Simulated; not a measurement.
# Ir6H6Y2, a composed functional: a self-consistent calculation at fixed positions

Program: an electronic-structure code (development build), plane waves with its own PAW datasets. The cell is disordered. It was generated, and needn't be a real material.

## Input

Lengths are in Å, energies in eV and positions fractional. Keys for the starting density, mixing and convergence are left out.

```yaml
crystal:
  lattice:
    - [6.314686, -1.180638, 0.577757]
    - [-0.446738, 6.055228, -0.267275]
    - [0.150587, -0.463819, 4.669096]
  atoms:
    - { symbol: Ir, position: [0.40515, 0.286093, 0.622001] }
    - { symbol: Ir, position: [0.669491, 0.500492, 0.238181] }
    - { symbol: Ir, position: [0.433053, 0.026995, 0.003298] }
    - { symbol: Ir, position: [0.650749, 0.678418, 0.783522] }
    - { symbol: Ir, position: [0.583795, 0.95, 0.452439] }
    - { symbol: Ir, position: [0.094944, 0.186792, 0.015176] }
    - { symbol: H, position: [0.814964, 0.300229, 0.544872] }
    - { symbol: H, position: [0.871056, 0.279666, 0.277981] }
    - { symbol: H, position: [0.905292, 0.887353, 0.924787] }
    - { symbol: H, position: [0.78024, 0.257106, 0.02092] }
    - { symbol: H, position: [0.18428, 0.643214, 0.421502] }
    - { symbol: H, position: [0.801674, 0.066266, 0.156689] }
    - { symbol: "Y", position: [0.082579, 0.61256, 0.88727] }
    - { symbol: "Y", position: [0.026424, 0.93363, 0.467679] }
kpoints:
  mp_grid: { grid: [3, 3, 4], shift: [0.0, 0.0, 0.0] }
magnetization:
  spin_polarized: false
scf:
  occupations: { method: tetrahedron }
  lower_state_search: "off"
hamiltonian:
  pseudopotentials: { kind: paw }
  xc: { exchange: r2scan, correlation: pbe }
basis:
  ecutwfc: 500
```

## Result

- Free energy: -79489.6674 eV per cell, -5677.8334 eV per atom (its zero depends on the PAW datasets)
- Valence electrons: 130
- k-points at the start of the run: 19
- Spin: not polarised

Electrons near each atom are the smooth valence density's integral over a sphere (radii in Å: Ir 1.40, H 0.66, Y 1.40). The spheres may overlap, only waves up to 11 Å⁻¹ are summed, and the values aren't ionic charges.

| Atom | Electrons |
|---|---|
| Ir 1 | 16.14 |
| Ir 2 | 16.03 |
| Ir 3 | 16.03 |
| Ir 4 | 16.10 |
| Ir 5 | 16.05 |
| Ir 6 | 16.26 |
| H 7 | 0.54 |
| H 8 | 0.62 |
| H 9 | 0.69 |
| H 10 | 0.61 |
| H 11 | 0.65 |
| H 12 | 0.66 |
| Y 13 | 8.94 |
| Y 14 | 9.11 |

Long-wave Fourier components of the smooth valence density, as its integral over the cell times exp(-iG·r), in electrons:

| h k l | d, Å | Re | Im |
|---|---|---|---|
| 1 0 0 | 6.196 | -23.2 | 6.66 |
| 0 1 0 | 5.833 | 11.5 | -4.89 |
| 1 -1 0 | 4.880 | 17.7 | -13.1 |
| 0 0 1 | 4.619 | 6.65 | 5.55 |
| 1 0 1 | 3.907 | 21.6 | -13.7 |
| 0 1 -1 | 3.840 | 2.70 | -2.17 |
| 1 1 0 | 3.810 | -23.2 | -13.7 |
| 1 -1 1 | 3.701 | -6.92 | 8.85 |
| 1 0 -1 | 3.529 | 3.14 | -5.75 |
| 0 1 1 | 3.436 | -7.30 | -8.32 |
| 2 0 0 | 3.098 | 16.6 | -24.1 |
| 1 -1 -1 | 3.091 | -1.47 | -8.75 |
| 2 -1 0 | 3.062 | 3.47 | 13.7 |
| 1 1 -1 | 2.952 | 3.52 | -8.83 |

This state isn't known to be the ground state.
